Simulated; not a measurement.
# InAg2Y, a composed functional: a self-consistent calculation at fixed positions

Program: an electronic-structure code (development build), plane waves with its own PAW datasets. The cell is a known structure type with other elements put in, at an estimated volume. It was generated, and needn't be a real material.

## Input

Lengths are in Å, energies in eV and positions fractional. Keys for the starting density, mixing and convergence are left out.

```yaml
crystal:
  lattice:
    - [0.0, 3.522293, 3.522293]
    - [3.522293, 0.0, 3.522293]
    - [3.522293, 3.522293, 0.0]
  atoms:
    - { symbol: In, position: [0.0, 0.0, 0.0] }
    - { symbol: Ag, position: [0.25, 0.25, 0.25] }
    - { symbol: Ag, position: [0.75, 0.75, 0.75] }
    - { symbol: "Y", position: [0.5, 0.5, 0.5] }
kpoints:
  mp_grid: { grid: [5, 5, 5], shift: [0.0, 0.0, 0.0] }
magnetization:
  spin_polarized: false
scf:
  occupations: { method: fermi_dirac, width: 0.0866 }
  lower_state_search: "off"
hamiltonian:
  pseudopotentials: { kind: paw }
  xc: { exchange: pbe, correlation: none }
basis:
  ecutwfc: 420
```

## Result

- Free energy: -24366.5546 eV per cell, -6091.6386 eV per atom (its zero depends on the PAW datasets)
- Energy extrapolated to zero smearing: -24366.5367 eV per cell
- Valence electrons: 62
- k-points at the start of the run: 10
- Spin: not polarised

Electrons near each atom are the smooth valence density's integral over a sphere (radii in Å: In 1.40, Ag 1.40, Y 1.40). The spheres may overlap, only waves up to 11 Å⁻¹ are summed, and the values aren't ionic charges.

| Atom | Electrons |
|---|---|
| In 1 | 11.47 |
| Ag 2 | 18.11 |
| Ag 3 | 18.11 |
| Y 4 | 8.85 |

Long-wave Fourier components of the smooth valence density, as the integral over the cell of the density times exp(-iG·r), in electrons:

| h k l | d, Å | Re | Im |
|---|---|---|---|
| 0 0 1 | 4.067 | 2.47 | 0.00 |
| 0 1 0 | 4.067 | 2.47 | 0.00 |
| 1 0 0 | 4.067 | 2.47 | 0.00 |
| 1 1 1 | 4.067 | 2.47 | 0.00 |
| 0 1 1 | 3.522 | -13.3 | 0.00 |
| 1 0 1 | 3.522 | -13.3 | 0.00 |
| 1 1 0 | 3.522 | -13.3 | 0.00 |
| 0 1 -1 | 2.491 | 31.8 | 0.00 |
| 1 0 -1 | 2.491 | 31.8 | 0.00 |
| 1 1 2 | 2.491 | 31.8 | 0.00 |
| 1 2 1 | 2.491 | 31.8 | 0.00 |
| 1 -1 0 | 2.491 | 31.8 | 0.00 |
| 2 1 1 | 2.491 | 31.8 | 0.00 |
| 0 1 2 | 2.124 | 1.92 | 0.00 |

This state isn't known to be the ground state.
